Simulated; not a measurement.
# Te2Rb4O6, PBE: a self-consistent calculation at fixed positions

Program: an electronic-structure code (development build), plane waves with its own PAW datasets. The cell is a slab in vacuum. It was generated, and needn't be a real material.

## Input

Lengths are in Å, energies in eV and positions fractional. Keys for the starting density, mixing and convergence are left out.

```yaml
crystal:
  lattice:
    - [7.561222, 0.0, 0.0]
    - [0.062763, 6.277597, 0.0]
    - [0.0, 0.0, 14.355397]
  atoms:
    - { symbol: Te, position: [0.667605, 0.042644, 0.23286] }
    - { symbol: Te, position: [0.350875, 0.541568, 0.088071] }
    - { symbol: Rb, position: [0.877953, 0.540188, 0.100543] }
    - { symbol: Rb, position: [0.123223, 0.043838, 0.231294] }
    - { symbol: O, position: [0.553587, 0.532145, 0.169569] }
    - { symbol: O, position: [0.442507, 0.048579, 0.150124] }
    - { symbol: Rb, position: [0.499369, 0.521048, 0.367027] }
    - { symbol: Rb, position: [0.000954, 0.513197, 0.365926] }
    - { symbol: O, position: [0.787605, 0.816831, 0.285987] }
    - { symbol: O, position: [0.222433, 0.320905, 0.036965] }
    - { symbol: O, position: [0.215632, 0.772629, 0.037431] }
    - { symbol: O, position: [0.778131, 0.257328, 0.285075] }
kpoints:
  mp_grid: { grid: [3, 3, 1], shift: [0.5, 0.5, 0.0] }
magnetization:
  spin_polarized: false
scf:
  occupations: { method: fermi_dirac }
  lower_state_search: "off"
hamiltonian:
  pseudopotentials: { kind: paw }
  xc: pbe
basis:
  ecutwfc: 420
```

## Result

- Free energy: -30426.2662 eV per cell, -2535.5222 eV per atom (its zero depends on the PAW datasets)
- Energy extrapolated to zero smearing: -30426.1101 eV per cell
- Valence electrons: 104
- k-points at the start of the run: 5
- Spin: not polarised

Electrons near each atom are the smooth valence density's integral over a sphere (radii in Å: Te 1.40, Rb 1.40, O 0.95). The spheres may overlap, only waves up to 11 Å⁻¹ are summed, and the values aren't ionic charges.

| Atom | Electrons |
|---|---|
| Te 1 | 14.94 |
| Te 2 | 14.67 |
| Rb 3 | 7.46 |
| Rb 4 | 7.47 |
| O 5 | 5.59 |
| O 6 | 5.46 |
| Rb 7 | 7.45 |
| Rb 8 | 7.47 |
| O 9 | 5.69 |
| O 10 | 5.59 |
| O 11 | 5.54 |
| O 12 | 5.79 |

Long-wave Fourier components of the smooth valence density, as its integral over the cell times exp(-iG·r), in electrons:

| h k l | d, Å | Re | Im |
|---|---|---|---|
| 0 0 1 | 14.355 | 27.1 | -74.4 |
| 1 0 0 | 7.561 | -11.0 | 0.56 |
| 0 0 2 | 7.178 | -19.4 | -20.3 |
| 1 0 1 | 6.690 | 5.69 | -9.58 |
| 1 0 -1 | 6.690 | -19.6 | -28.0 |
| 0 1 0 | 6.278 | -13.7 | 0.70 |
| 0 1 1 | 5.752 | -8.64 | 3.18 |
| 0 1 -1 | 5.752 | -4.34 | 2.43 |
| 1 0 2 | 5.206 | -9.57 | -17.8 |
| 1 0 -2 | 5.206 | 17.4 | -41.9 |
| 1 1 0 | 4.854 | 4.51 | 11.8 |
| 1 -1 0 | 4.806 | -1.71 | 11.0 |
| 0 0 3 | 4.785 | 5.56 | -7.75 |
| 0 1 2 | 4.725 | -23.4 | 8.59 |

This state isn't known to be the ground state.
